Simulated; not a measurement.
# Sb4O10, PBE: a self-consistent calculation at fixed positions

Program: an electronic-structure code (development build), plane waves with its own PAW datasets. The cell matches entry 9011205 of the Crystallography Open Database, at 1.003 times its volume per atom.

## Input

Lengths are in Å, energies in eV and positions fractional. Keys for the starting density, mixing and convergence are left out.

```yaml
crystal:
  lattice:
    - [0.0, 4.786227, 0.0]
    - [6.32859, -2.393114, 0.0]
    - [1.305233, 0.0, -5.270275]
  atoms:
    - { symbol: Sb, position: [0.37874, 0.27568, 0.72023] }
    - { symbol: Sb, position: [0.10306, 0.72432, 0.77977] }
    - { symbol: Sb, position: [0.62126, 0.72432, 0.27977] }
    - { symbol: Sb, position: [0.89694, 0.27568, 0.22023] }
    - { symbol: O, position: [0.377, 0.5942, 0.6248] }
    - { symbol: O, position: [0.7828, 0.4058, 0.8752] }
    - { symbol: O, position: [0.623, 0.4058, 0.3752] }
    - { symbol: O, position: [0.2172, 0.5942, 0.1248] }
    - { symbol: O, position: [0.8118, 0.7942, 0.949] }
    - { symbol: O, position: [0.0176, 0.2058, 0.551] }
    - { symbol: O, position: [0.1882, 0.2058, 0.051] }
    - { symbol: O, position: [0.9824, 0.7942, 0.449] }
    - { symbol: O, position: [0.4194, 0.0, 0.75] }
    - { symbol: O, position: [0.5806, 0.0, 0.25] }
kpoints:
  mp_grid: { grid: [4, 3, 4], shift: [0.0, 0.5, 0.0] }
magnetization:
  spin_polarized: false
scf:
  occupations: { method: methfessel_paxton, width: 0.0306 }
  lower_state_search: "off"
hamiltonian:
  pseudopotentials: { kind: paw }
  xc: pbe
basis:
  ecutwfc: 420
```

## Result

- Free energy: -31603.9039 eV per cell, -2257.4217 eV per atom (its zero depends on the PAW datasets)
- Energy extrapolated to zero smearing: -31603.9039 eV per cell
- Valence electrons: 120
- k-points at the start of the run: 26
- Spin: not polarised

Electrons near each atom are the smooth valence density's integral over a sphere (radii in Å: Sb 1.40, O 0.95). The spheres may overlap, only waves up to 11 Å⁻¹ are summed, and the values aren't ionic charges.

| Atom | Electrons |
|---|---|
| Sb 1 | 13.95 |
| Sb 2 | 13.95 |
| Sb 3 | 13.95 |
| Sb 4 | 13.95 |
| O 5 | 5.77 |
| O 6 | 5.77 |
| O 7 | 5.77 |
| O 8 | 5.77 |
| O 9 | 5.83 |
| O 10 | 5.83 |
| O 11 | 5.83 |
| O 12 | 5.83 |
| O 13 | 5.80 |
| O 14 | 5.80 |

Long-wave Fourier components of the smooth valence density, as its integral over the cell times exp(-iG·r), in electrons:

| h k l | d, Å | Re | Im |
|---|---|---|---|
| 0 1 0 | 6.143 | -9.14 | 0.00 |
| 1 0 0 | 4.460 | 1.63 | 0.00 |
| 1 -1 0 | 4.460 | 1.63 | 0.00 |
| 1 0 1 | 3.561 | 31.1 | 0.00 |
| 1 -1 -1 | 3.561 | -31.1 | 0.00 |
| 1 0 -1 | 3.267 | -17.8 | 0.00 |
| 1 -1 1 | 3.267 | 17.8 | 0.00 |
| 1 1 0 | 3.112 | -3.20 | 0.00 |
| 1 -2 0 | 3.112 | -3.20 | 0.00 |
| 0 2 0 | 3.071 | -32.9 | 0.00 |
| 1 1 1 | 2.924 | -27.0 | 0.00 |
| 1 -2 -1 | 2.924 | 27.0 | 0.00 |
| 0 1 2 | 2.665 | -11.8 | 0.00 |
| 0 0 2 | 2.635 | -23.9 | 0.00 |

This state isn't known to be the ground state.
